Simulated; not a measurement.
# PdSn3, a composed functional: a self-consistent calculation at fixed positions

Program: an electronic-structure code (development build), plane waves with its own PAW datasets. The cell matches entry 9009821 of the Crystallography Open Database, at 1.003 times its volume per atom.

## Input

Lengths are in Å, energies in eV and positions fractional. Keys for the starting density, mixing and convergence are left out.

```yaml
crystal:
  lattice:
    - [3.98000069, 0.0, 0.0]
    - [0.0, 3.98000069, 0.0]
    - [0.0, 0.0, 3.98000069]
  atoms:
    - { symbol: Pd, position: [0.0, 0.0, 0.0], spin: 0.7 }
    - { symbol: Sn, position: [0.0, 0.5, 0.5], spin: 0.0 }
    - { symbol: Sn, position: [0.5, 0.0, 0.5], spin: 0.0 }
    - { symbol: Sn, position: [0.5, 0.5, 0.0], spin: 0.0 }
  symmetry: { detect: false, time_reversal: true }
kpoints:
  mp_grid: { grid: [3, 3, 3], shift: [0, 0, 0] }
magnetization:
  spin_polarized: true
scf:
  occupations: { method: methfessel_paxton, width: 0.0431 }
hamiltonian:
  pseudopotentials: { kind: paw }
  xc: { exchange: pbe, correlation: pbe, exx: { coeff: 0.054 } }
basis:
  ecutwfc: 420
```

## Result

The hybrid ran on the mesh above. Its free energy and density were then corrected to a 5×5×5 mesh, by adding the change that a PBE run showed between the two meshes.

- Free energy: -25043.5021 eV per cell, -6260.8755 eV per atom (its zero depends on the PAW datasets)
- Valence electrons: 60
- k-points at the start of the run: 14
- Spin: collinear
- Total spin moment of the cell: about 0.0 μB

Electrons near each atom are the smooth valence density's integral over a sphere (radii in Å: Pd 1.40, Sn 1.40). The spheres may overlap, only waves up to 11 Å⁻¹ are summed, and the values aren't ionic charges. The spin moments are the program's own, from other spheres that don't overlap.

| Atom | Electrons | Spin moment, μB |
|---|---|---|
| Pd 1 | 17.74 | 0.02 |
| Sn 2 | 12.76 | 0.04 |
| Sn 3 | 12.77 | 0.02 |
| Sn 4 | 12.77 | 0.02 |

Long-wave Fourier components of the smooth valence density, as its integral over the cell times exp(-iG·r), in electrons:

| h k l | d, Å | Re | Im |
|---|---|---|---|
| 0 0 1 | 3.980 | 3.96 | 0.00 |
| 0 1 0 | 3.980 | 3.96 | 0.00 |
| 1 0 0 | 3.980 | 3.94 | 0.00 |
| 0 1 1 | 2.814 | 3.38 | 0.00 |
| 0 1 -1 | 2.814 | 3.38 | 0.00 |
| 1 0 1 | 2.814 | 3.39 | 0.00 |
| 1 0 -1 | 2.814 | 3.39 | 0.00 |
| 1 1 0 | 2.814 | 3.39 | 0.00 |
| 1 -1 0 | 2.814 | 3.39 | 0.00 |
| 1 1 1 | 2.298 | 27.6 | 0.00 |
| 1 1 -1 | 2.298 | 27.6 | 0.00 |
| 1 -1 1 | 2.298 | 27.6 | 0.00 |
| 1 -1 -1 | 2.298 | 27.6 | 0.00 |
| 0 0 2 | 1.990 | 22.8 | 0.00 |

This state isn't known to be the ground state.
